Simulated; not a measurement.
# CaSc, a composed functional: a self-consistent calculation at fixed positions

Program: an electronic-structure code (development build), plane waves with its own PAW datasets. The cell is a known structure type with other elements put in, at an estimated volume. It was generated, and needn't be a real material.

## Input

Lengths are in Å, energies in eV and positions fractional. Keys for the starting density, mixing and convergence are left out.

```yaml
crystal:
  lattice:
    - [0.0, 2.786235, 2.786235]
    - [2.786235, 0.0, 2.786235]
    - [2.786235, 2.786235, 0.0]
  atoms:
    - { symbol: Ca, position: [0.0, 0.0, 0.0] }
    - { symbol: Sc, position: [0.5, 0.5, 0.5] }
kpoints:
  mp_grid: { grid: [3, 3, 3], shift: [0, 0, 0] }
magnetization:
  spin_polarized: false
scf:
  occupations: { method: methfessel_paxton, width: 0.0201 }
hamiltonian:
  pseudopotentials: { kind: paw }
  xc: { preset: r2scan0, exx: 0.259 }
basis:
  ecutwfc: 500
```

## Result

The hybrid ran on the mesh above. Its free energy and density were then corrected to a 6×6×6 mesh, by adding the change that an r2SCAN run showed between the two meshes.

- Free energy: -3958.1638 eV per cell, -1979.0819 eV per atom (its zero depends on the PAW datasets)
- Valence electrons: 21
- k-points at the start of the run: 4
- Spin: not polarised

Electrons near each atom are the smooth valence density's integral over a sphere (radii in Å: Ca 1.40, Sc 1.40). The spheres may overlap, only waves up to 11 Å⁻¹ are summed, and the values aren't ionic charges.

| Atom | Electrons |
|---|---|
| Ca 1 | 8.83 |
| Sc 2 | 9.61 |

Long-wave Fourier components of the smooth valence density, as its integral over the cell times exp(-iG·r), in electrons:

| h k l | d, Å | Re | Im |
|---|---|---|---|
| 0 0 1 | 3.217 | -0.69 | 0.00 |
| 0 1 0 | 3.217 | -0.69 | 0.00 |
| 1 0 0 | 3.217 | -0.69 | 0.00 |
| 1 1 1 | 3.217 | -0.69 | 0.00 |
| 0 1 1 | 2.786 | 10.9 | 0.00 |
| 1 0 1 | 2.786 | 10.9 | 0.00 |
| 1 1 0 | 2.786 | 10.9 | 0.00 |
| 0 1 -1 | 1.970 | 7.61 | 0.00 |
| 1 0 -1 | 1.970 | 7.61 | 0.00 |
| 1 1 2 | 1.970 | 7.61 | 0.00 |
| 1 2 1 | 1.970 | 7.61 | 0.00 |
| 1 -1 0 | 1.970 | 7.61 | 0.00 |
| 2 1 1 | 1.970 | 7.61 | 0.00 |
| 0 1 2 | 1.680 | -0.46 | 0.00 |

A later search on this cell and these settings reached a state 28 meV per atom lower, so the state above isn't the ground state.
